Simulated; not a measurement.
# La2Pd2AlP, PBEsol with spin-orbit coupling: a self-consistent calculation at fixed positions

Program: an electronic-structure code (development build), plane waves with its own PAW datasets. The cell is a known structure type with other elements put in, at an estimated volume. It was generated, and needn't be a real material.

## Input

Lengths are in Å, energies in eV and positions fractional. Keys for the starting density, mixing and convergence are left out.

```yaml
crystal:
  lattice:
    - [-2.18160332, 3.18895357, 4.74007574]
    - [4.36320566, 0.0, 0.0]
    - [2.18160332, 3.18895357, -4.74007574]
  atoms:
    - { symbol: La, position: [0.18923, 0.68923, 0.81077] }
    - { symbol: La, position: [0.81077, 0.31077, 0.18923] }
    - { symbol: Pd, position: [0.29332, 0.0, 0.29332], spin: 1, spin_axis: [0.35674, 0.52147, -0.77511] }
    - { symbol: Pd, position: [0.70668, 0.0, 0.70668], spin: 1, spin_axis: [0.35674, 0.52147, -0.77511] }
    - { symbol: Al, position: [0.5, 0.5, 0.5] }
    - { symbol: P, position: [0.0, 0.0, 0.0] }
kpoints:
  mp_grid: { grid: [4, 5, 4], shift: [0.5, 0.5, 0.5] }
magnetization:
  noncollinear: true
  spin_orbit: true
scf:
  occupations: { method: fermi_dirac }
hamiltonian:
  pseudopotentials: { kind: paw_fr }
  xc: pbesol
basis:
  ecutwfc: 420
```

## Result

- Free energy: -27416.7462 eV per cell, -4569.4577 eV per atom (its zero depends on the PAW datasets)
- Energy extrapolated to zero smearing: -27416.6409 eV per cell
- Valence electrons: 66
- k-points at the start of the run: 40
- Spin: spinor wavefunctions, with every site's spin moment under 0.01 μB

Electrons near each atom are the smooth valence density's integral over a sphere (radii in Å: La 1.40, Pd 1.40, Al 1.40, P 1.39). The spheres may overlap, only waves up to 11 Å⁻¹ are summed, and the values aren't ionic charges.

| Atom | Electrons |
|---|---|
| La 1 | 8.25 |
| La 2 | 8.25 |
| Pd 3 | 17.99 |
| Pd 4 | 17.99 |
| Al 5 | 2.18 |
| P 6 | 7.32 |

Long-wave Fourier components of the smooth valence density, as its integral over the cell times exp(-iG·r), in electrons:

| h k l | d, Å | Re | Im |
|---|---|---|---|
| 0 0 1 | 5.292 | -0.79 | 0.00 |
| 1 0 0 | 5.292 | -0.79 | 0.00 |
| 1 0 -1 | 4.740 | 24.9 | 0.00 |
| 1 -1 -1 | 3.964 | 25.0 | 0.00 |
| 0 1 0 | 3.964 | 25.0 | 0.00 |
| 0 1 1 | 3.601 | -14.1 | 0.00 |
| 1 -1 0 | 3.601 | -14.1 | 0.00 |
| 1 0 1 | 3.189 | -9.22 | 0.00 |
| 1 -1 -2 | 2.868 | 1.35 | 0.00 |
| 2 -1 -1 | 2.868 | 1.35 | 0.00 |
| 0 1 -1 | 2.868 | 1.35 | 0.00 |
| 1 1 0 | 2.868 | 1.35 | 0.00 |
| 1 0 -2 | 2.832 | -11.2 | 0.00 |
| 2 0 -1 | 2.832 | -11.2 | 0.00 |

This state isn't known to be the ground state.
